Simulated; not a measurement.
# Ca2Os2Si2H2, r2SCAN: a self-consistent calculation at fixed positions

Program: an electronic-structure code (development build), plane waves with its own PAW datasets. The cell is a known structure type with other elements put in, then strained and with its atoms displaced. It was generated, and needn't be a real material.

## Input

Lengths are in Å, energies in eV and positions fractional. Keys for the starting density, mixing and convergence are left out.

```yaml
crystal:
  lattice:
    - [3.88686, 0.017963, -0.012681]
    - [0.017963, 3.856743, -0.021095]
    - [-0.024603, -0.040928, 7.501124]
  atoms:
    - { symbol: Ca, position: [0.234323, 0.277946, 0.156714] }
    - { symbol: Ca, position: [0.763303, 0.749473, 0.869636] }
    - { symbol: Os, position: [0.764484, 0.251601, 0.490612] }
    - { symbol: Os, position: [0.275615, 0.747035, 0.487979] }
    - { symbol: Si, position: [0.235484, 0.255056, 0.665305] }
    - { symbol: Si, position: [0.736141, 0.741063, 0.345683] }
    - { symbol: H, position: [0.77119, 0.23202, 0.006386] }
    - { symbol: H, position: [0.210061, 0.750749, 0.983709] }
kpoints:
  mp_grid: { grid: [5, 5, 3], shift: [0.0, 0.0, 0.0] }
magnetization:
  spin_polarized: false
scf:
  occupations: { method: fermi_dirac }
  lower_state_search: "off"
hamiltonian:
  pseudopotentials: { kind: paw }
  xc: r2scan
basis:
  ecutwfc: 500
```

## Result

- Free energy: -27750.6012 eV per cell, -3468.8251 eV per atom (its zero depends on the PAW datasets)
- Energy extrapolated to zero smearing: -27750.5377 eV per cell
- Valence electrons: 62
- k-points at the start of the run: 38
- Spin: not polarised

Electrons near each atom are the smooth valence density's integral over a sphere (radii in Å: Ca 1.40, Os 1.40, Si 1.40, H 0.66). The spheres may overlap, only waves up to 11 Å⁻¹ are summed, and the values aren't ionic charges.

| Atom | Electrons |
|---|---|
| Ca 1 | 8.58 |
| Ca 2 | 8.60 |
| Os 3 | 15.58 |
| Os 4 | 15.59 |
| Si 5 | 4.20 |
| Si 6 | 5.00 |
| H 7 | 0.70 |
| H 8 | 0.71 |

Long-wave Fourier components of the smooth valence density, as its integral over the cell times exp(-iG·r), in electrons:

| h k l | d, Å | Re | Im |
|---|---|---|---|
| 0 0 1 | 7.501 | -19.7 | -2.69 |
| 1 0 0 | 3.887 | 0.81 | 0.13 |
| 0 1 0 | 3.856 | -1.61 | 0.11 |
| 0 0 2 | 3.750 | 19.1 | 3.77 |
| 1 0 -1 | 3.460 | 9.00 | 0.42 |
| 0 1 -1 | 3.445 | 6.94 | -0.19 |
| 1 0 1 | 3.442 | -5.45 | 0.80 |
| 0 1 1 | 3.415 | -7.19 | 1.71 |
| 1 1 0 | 2.750 | 5.96 | -1.28 |
| 1 -1 0 | 2.725 | -6.03 | 3.28 |
| 1 0 -2 | 2.708 | 10.3 | 2.15 |
| 0 1 -2 | 2.703 | 12.0 | 0.94 |
| 1 0 2 | 2.690 | -11.3 | 1.59 |
| 0 1 2 | 2.674 | -11.3 | 2.38 |

This state isn't known to be the ground state.
